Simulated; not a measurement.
# TiF6Cs2Tl, PBEsol: a self-consistent calculation at fixed positions

Program: an electronic-structure code (development build), plane waves with its own PAW datasets. The cell is a known structure type with other elements put in, at an estimated volume. It was generated, and needn't be a real material.

## Input

Lengths are in Å, energies in eV and positions fractional. Keys for the starting density, mixing and convergence are left out.

```yaml
crystal:
  lattice:
    - [0.0, 4.57338391, 4.57338391]
    - [4.57338391, 0.0, 4.57338391]
    - [4.57338391, 4.57338391, 0.0]
  atoms:
    - { symbol: Ti, position: [0.0, 0.0, 0.0] }
    - { symbol: F, position: [0.79, 0.21, 0.21] }
    - { symbol: F, position: [0.21, 0.79, 0.21] }
    - { symbol: F, position: [0.21, 0.79, 0.79] }
    - { symbol: F, position: [0.79, 0.21, 0.79] }
    - { symbol: F, position: [0.21, 0.21, 0.79] }
    - { symbol: F, position: [0.79, 0.79, 0.21] }
    - { symbol: Cs, position: [0.25, 0.25, 0.25] }
    - { symbol: Cs, position: [0.75, 0.75, 0.75] }
    - { symbol: Tl, position: [0.5, 0.5, 0.5] }
kpoints:
  mp_grid: { grid: [4, 4, 4], shift: [0.0, 0.0, 0.0] }
magnetization:
  spin_polarized: false
scf:
  occupations: { method: methfessel_paxton, width: 0.0653 }
  lower_state_search: "off"
hamiltonian:
  pseudopotentials: { kind: paw }
  xc: pbesol
basis:
  ecutwfc: 420
```

## Result

- Free energy: -29754.9848 eV per cell, -2975.4985 eV per atom (its zero depends on the PAW datasets)
- Energy extrapolated to zero smearing: -29754.9831 eV per cell
- Valence electrons: 85
- k-points at the start of the run: 8
- Spin: not polarised

Electrons near each atom are the smooth valence density's integral over a sphere (radii in Å: Ti 1.40, F 0.96, Cs 1.40, Tl 1.40). The spheres may overlap, only waves up to 11 Å⁻¹ are summed, and the values aren't ionic charges.

| Atom | Electrons |
|---|---|
| Ti 1 | 12.12 |
| F 2 | 6.71 |
| F 3 | 6.71 |
| F 4 | 6.71 |
| F 5 | 6.71 |
| F 6 | 6.71 |
| F 7 | 6.71 |
| Cs 8 | 6.69 |
| Cs 9 | 6.69 |
| Tl 10 | 11.18 |

Long-wave Fourier components of the smooth valence density, as its integral over the cell times exp(-iG·r), in electrons:

| h k l | d, Å | Re | Im |
|---|---|---|---|
| 0 0 1 | 5.281 | 9.27 | 0.00 |
| 0 1 0 | 5.281 | 9.27 | 0.00 |
| 1 0 0 | 5.281 | 9.27 | 0.00 |
| 1 1 1 | 5.281 | 9.27 | 0.00 |
| 0 1 1 | 4.573 | 22.4 | 0.00 |
| 1 0 1 | 4.573 | 22.4 | 0.00 |
| 1 1 0 | 4.573 | 22.4 | 0.00 |
| 0 1 -1 | 3.234 | 13.4 | 0.00 |
| 1 0 -1 | 3.234 | 13.4 | 0.00 |
| 1 1 2 | 3.234 | 13.4 | 0.00 |
| 1 2 1 | 3.234 | 13.4 | 0.00 |
| 1 -1 0 | 3.234 | 13.4 | 0.00 |
| 2 1 1 | 3.234 | 13.4 | 0.00 |
| 0 1 2 | 2.758 | -1.55 | 0.00 |

This state isn't known to be the ground state.
